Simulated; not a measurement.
# PNd, HSE06: a self-consistent calculation at fixed positions

Program: an electronic-structure code (development build), plane waves with its own PAW datasets. The cell is a known structure type with other elements put in, at an estimated volume. It was generated, and needn't be a real material.

## Input

Lengths are in Å, energies in eV and positions fractional. Keys for the starting density, mixing and convergence are left out.

```yaml
crystal:
  lattice:
    - [0.0, 2.90522, 2.90522]
    - [2.90522, 0.0, 2.90522]
    - [2.90522, 2.90522, 0.0]
  atoms:
    - { symbol: P, position: [0.0, 0.0, 0.0] }
    - { symbol: Nd, position: [0.5, 0.5, 0.5], spin: 3.0 }
kpoints:
  mp_grid: { grid: [3, 3, 3], shift: [0, 0, 0] }
magnetization:
  spin_polarized: true
scf:
  occupations: { method: methfessel_paxton, width: 0.0164 }
hamiltonian:
  pseudopotentials: { kind: paw }
  xc: hse06
basis:
  ecutwfc: 420
```

## Result

The hybrid ran on the mesh above. Its free energy and density were then corrected to a 5×5×5 mesh, by adding the change that a PBE run showed between the two meshes.

- Free energy: -8093.3906 eV per cell, -4046.6953 eV per atom (its zero depends on the PAW datasets)
- Valence electrons: 19
- k-points at the start of the run: 4
- Spin: collinear
- Total spin moment of the cell: about 3.0 μB

Electrons near each atom are the smooth valence density's integral over a sphere (radii in Å: P 1.39, Nd 1.40). The spheres may overlap, only waves up to 11 Å⁻¹ are summed, and the values aren't ionic charges. The spin moments are the program's own, from other spheres that don't overlap.

| Atom | Electrons | Spin moment, μB |
|---|---|---|
| P 1 | 4.68 | -0.06 |
| Nd 2 | 11.44 | 3.00 |

Long-wave Fourier components of the smooth valence density, as its integral over the cell times exp(-iG·r), in electrons:

| h k l | d, Å | Re | Im |
|---|---|---|---|
| 0 0 1 | 3.355 | -5.04 | 0.00 |
| 0 1 0 | 3.355 | -5.04 | 0.00 |
| 1 0 0 | 3.355 | -5.04 | 0.00 |
| 1 1 1 | 3.355 | -5.04 | 0.00 |
| 0 1 1 | 2.905 | 7.98 | 0.00 |
| 1 0 1 | 2.905 | 7.98 | 0.00 |
| 1 1 0 | 2.905 | 7.98 | 0.00 |
| 0 1 -1 | 2.054 | 3.71 | 0.00 |
| 1 0 -1 | 2.054 | 3.71 | 0.00 |
| 1 1 2 | 2.054 | 3.71 | 0.00 |
| 1 2 1 | 2.054 | 3.71 | 0.00 |
| 1 -1 0 | 2.054 | 3.71 | 0.00 |
| 2 1 1 | 2.054 | 3.71 | 0.00 |
| 0 1 2 | 1.752 | -2.21 | 0.00 |

This state isn't known to be the ground state. A hybrid can settle in a wrong state on a partly filled d or f shell, so these values are doubtful.
